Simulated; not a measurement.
# Se8SnMo6, PBE: a self-consistent calculation at fixed positions

Program: an electronic-structure code (development build), plane waves with its own PAW datasets. The cell is a known structure type with other elements put in, at an estimated volume. It was generated, and needn't be a real material.

## Input

Lengths are in Å, energies in eV and positions fractional. Keys for the starting density, mixing and convergence are left out.

```yaml
crystal:
  lattice:
    - [6.770143, 0.0, 0.0]
    - [0.035453, 6.77005, 0.0]
    - [0.035453, 0.035267, 6.769957]
  atoms:
    - { symbol: Se, position: [0.37939, 0.12593, 0.74358] }
    - { symbol: Se, position: [0.74358, 0.37939, 0.12593] }
    - { symbol: Se, position: [0.12593, 0.74358, 0.37939] }
    - { symbol: Se, position: [0.62061, 0.87407, 0.25642] }
    - { symbol: Se, position: [0.25642, 0.62061, 0.87407] }
    - { symbol: Se, position: [0.87407, 0.25642, 0.62061] }
    - { symbol: Se, position: [0.24117, 0.24117, 0.24117] }
    - { symbol: Se, position: [0.75883, 0.75883, 0.75883] }
    - { symbol: Sn, position: [0.0, 0.0, 0.0] }
    - { symbol: Mo, position: [0.22509, 0.41632, 0.56109] }
    - { symbol: Mo, position: [0.56109, 0.22509, 0.41632] }
    - { symbol: Mo, position: [0.41632, 0.56109, 0.22509] }
    - { symbol: Mo, position: [0.77491, 0.58368, 0.43891] }
    - { symbol: Mo, position: [0.43891, 0.77491, 0.58368] }
    - { symbol: Mo, position: [0.58368, 0.43891, 0.77491] }
kpoints:
  mp_grid: { grid: [3, 3, 3], shift: [0.0, 0.0, 0.0] }
magnetization:
  spin_polarized: false
scf:
  occupations: { method: fermi_dirac }
  lower_state_search: "off"
hamiltonian:
  pseudopotentials: { kind: paw }
  xc: pbe
basis:
  ecutwfc: 420
```

## Result

- Free energy: -79520.0219 eV per cell, -5301.3348 eV per atom (its zero depends on the PAW datasets)
- Energy extrapolated to zero smearing: -79519.8743 eV per cell
- Valence electrons: 226
- k-points at the start of the run: 6
- Spin: not polarised

Electrons near each atom are the smooth valence density's integral over a sphere (radii in Å: Se 1.40, Sn 1.40, Mo 1.40). The spheres may overlap, only waves up to 11 Å⁻¹ are summed, and the values aren't ionic charges.

| Atom | Electrons |
|---|---|
| Se 1 | 15.20 |
| Se 2 | 15.20 |
| Se 3 | 15.20 |
| Se 4 | 15.20 |
| Se 5 | 15.20 |
| Se 6 | 15.20 |
| Se 7 | 15.31 |
| Se 8 | 15.31 |
| Sn 9 | 12.00 |
| Mo 10 | 12.87 |
| Mo 11 | 12.87 |
| Mo 12 | 12.87 |
| Mo 13 | 12.87 |
| Mo 14 | 12.87 |
| Mo 15 | 12.87 |

Long-wave Fourier components of the smooth valence density, as its integral over the cell times exp(-iG·r), in electrons:

| h k l | d, Å | Re | Im |
|---|---|---|---|
| 0 1 0 | 6.770 | -28.3 | 0.00 |
| 1 0 0 | 6.770 | -28.3 | 0.00 |
| 0 0 1 | 6.770 | -28.3 | 0.00 |
| 1 1 0 | 4.800 | 7.48 | 0.00 |
| 0 1 1 | 4.800 | 7.48 | 0.00 |
| 1 0 1 | 4.800 | 7.48 | 0.00 |
| 0 1 -1 | 4.775 | 9.68 | 0.00 |
| 1 0 -1 | 4.775 | 9.68 | 0.00 |
| 1 -1 0 | 4.775 | 9.68 | 0.00 |
| 1 1 1 | 3.929 | 22.9 | 0.00 |
| 1 1 -1 | 3.902 | 16.7 | 0.00 |
| 1 -1 1 | 3.902 | 16.7 | 0.00 |
| 1 -1 -1 | 3.902 | 16.7 | 0.00 |
| 0 2 0 | 3.385 | -32.0 | 0.00 |

This state isn't known to be the ground state.
